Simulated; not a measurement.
# MnCo, LDA: a self-consistent calculation at fixed positions

Program: an electronic-structure code (development build), plane waves with its own PAW datasets. The cell is a known structure type with other elements put in, at an estimated volume. It was generated, and needn't be a real material.

## Input

Lengths are in Å, energies in eV and positions fractional. Keys for the starting density, mixing and convergence are left out.

```yaml
crystal:
  lattice:
    - [2.5985785, 0.0, 0.0]
    - [-1.29928925, 2.250435, 0.0]
    - [0.0, 0.0, 4.20969718]
  atoms:
    - { symbol: Mn, position: [0.333333333, 0.666666667, 0.25], spin: 3.51, spin_axis: [0.0, 0.0, 1.0] }
    - { symbol: Co, position: [0.666666667, 0.333333333, 0.75], spin: 2.34, spin_axis: [1.0, 0.0, 0.0] }
kpoints:
  mp_grid: { grid: [8, 8, 4], shift: [0.0, 0.0, 0.0] }
magnetization:
  noncollinear: true
  spin_orbit: false
scf:
  occupations: { method: fermi_dirac, width: 0.1421 }
hamiltonian:
  pseudopotentials: { kind: paw }
  xc: lda
basis:
  ecutwfc: 420
```

## Result

The moments were held by a constraint that the input above leaves out: spin_locking {"lock_directions": true}.

- Free energy: -8903.4168 eV per cell, -4451.7084 eV per atom (its zero depends on the PAW datasets)
- Energy extrapolated to zero smearing: -8903.2942 eV per cell
- Valence electrons: 32
- k-points at the start of the run: 30
- Spin: spinor wavefunctions
- Total spin moment of the cell: about (0.5, 0.0, 0.0) μB

Electrons near each atom are the smooth valence density's integral over a sphere (radii in Å: Mn 1.40, Co 1.39). The spheres may overlap, only waves up to 11 Å⁻¹ are summed, and the values aren't ionic charges. The spin moments are the program's own, under a smooth weight round each atom that overlaps its neighbours', so an atom can show some of a neighbour's spin and they needn't add up to the total.

| Atom | Electrons | Spin moment (x, y, z), μB |
|---|---|---|
| Mn 1 | 14.72 | 0.00, 0.00, 0.00 |
| Co 2 | 16.76 | 0.53, 0.00, 0.00 |

Long-wave Fourier components of the smooth valence density, as its integral over the cell times exp(-iG·r), in electrons:

| h k l | d, Å | Re | Im |
|---|---|---|---|
| 0 0 1 | 4.210 | 0.00 | 2.15 |
| 0 1 0 | 2.250 | -9.39 | -1.87 |
| 1 0 0 | 2.250 | -9.39 | 1.87 |
| 1 -1 0 | 2.250 | -9.39 | -1.87 |
| 0 0 2 | 2.105 | -17.7 | 0.00 |
| 0 1 1 | 1.985 | 14.5 | -1.05 |
| 0 1 -1 | 1.985 | -14.5 | 1.05 |
| 1 0 1 | 1.985 | -14.5 | -1.05 |
| 1 0 -1 | 1.985 | 14.5 | 1.05 |
| 1 -1 1 | 1.985 | 14.5 | -1.05 |
| 1 -1 -1 | 1.985 | -14.5 | 1.05 |
| 0 1 2 | 1.537 | 6.32 | 1.65 |
| 0 1 -2 | 1.537 | 6.32 | 1.65 |
| 1 0 2 | 1.537 | 6.32 | -1.65 |
